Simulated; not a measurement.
# F6KAgCs2, PBE: a self-consistent calculation at fixed positions

Program: an electronic-structure code (development build), plane waves with its own PAW datasets. The cell is strained, with displaced atoms. It was generated, and needn't be a real material.

## Input

Lengths are in Å, energies in eV and positions fractional. Keys for the starting density, mixing and convergence are left out.

```yaml
crystal:
  lattice:
    - [0.000947, 4.552649, 4.559373]
    - [4.557538, 0.003183, 4.557137]
    - [4.556552, 4.549427, 0.004169]
  atoms:
    - { symbol: F, position: [0.763068, 0.277971, 0.219057] }
    - { symbol: F, position: [0.221911, 0.806646, 0.205973] }
    - { symbol: F, position: [0.227236, 0.808276, 0.758081] }
    - { symbol: F, position: [0.783271, 0.244036, 0.790073] }
    - { symbol: F, position: [0.257713, 0.205819, 0.796613] }
    - { symbol: F, position: [0.79885, 0.74902, 0.236276] }
    - { symbol: K, position: [0.560432, 0.480408, 0.474205] }
    - { symbol: Ag, position: [0.976553, 0.99987, 0.011396] }
    - { symbol: Cs, position: [0.274522, 0.241327, 0.225831] }
    - { symbol: Cs, position: [0.726172, 0.762275, 0.764102] }
kpoints:
  mp_grid: { grid: [4, 4, 4], shift: [0.5, 0.5, 0.0] }
magnetization:
  spin_polarized: false
scf:
  occupations: { method: gaussian, width: 0.0305 }
  lower_state_search: "off"
hamiltonian:
  pseudopotentials: { kind: paw }
  xc: pbe
basis:
  ecutwfc: 420
```

## Result

- Free energy: -25323.1444 eV per cell, -2532.3144 eV per atom (its zero depends on the PAW datasets)
- Energy extrapolated to zero smearing: -25323.1397 eV per cell
- Valence electrons: 88
- k-points at the start of the run: 32
- Spin: not polarised

Electrons near each atom are the smooth valence density's integral over a sphere (radii in Å: F 0.96, K 1.40, Ag 1.40, Cs 1.40). The spheres may overlap, only waves up to 11 Å⁻¹ are summed, and the values aren't ionic charges.

| Atom | Electrons |
|---|---|
| F 1 | 6.69 |
| F 2 | 6.65 |
| F 3 | 6.67 |
| F 4 | 6.71 |
| F 5 | 6.64 |
| F 6 | 6.72 |
| K 7 | 8.06 |
| Ag 8 | 18.42 |
| Cs 9 | 6.70 |
| Cs 10 | 6.70 |

Long-wave Fourier components of the smooth valence density, as the integral over the cell of the density times exp(-iG·r), in electrons:

| h k l | d, Å | Re | Im |
|---|---|---|---|
| 1 1 1 | 5.262 | 14.2 | 0.89 |
| 1 0 0 | 5.260 | 13.1 | 4.64 |
| 0 1 0 | 5.257 | 15.3 | -1.39 |
| 0 0 1 | 5.255 | 18.0 | -2.32 |
| 0 1 1 | 4.557 | 24.3 | 1.68 |
| 1 1 0 | 4.556 | 23.6 | -4.13 |
| 1 0 1 | 4.549 | 24.9 | -2.80 |
| 1 2 1 | 3.223 | 14.6 | 2.34 |
| 2 1 1 | 3.222 | 15.0 | 4.26 |
| 1 0 -1 | 3.221 | 13.3 | 0.79 |
| 1 -1 0 | 3.220 | 14.1 | -9.06 |
| 1 1 2 | 3.219 | 15.4 | 0.55 |
| 0 1 -1 | 3.217 | 15.5 | -4.31 |
| 2 2 1 | 2.748 | 6.59 | 3.57 |

This state isn't known to be the ground state.
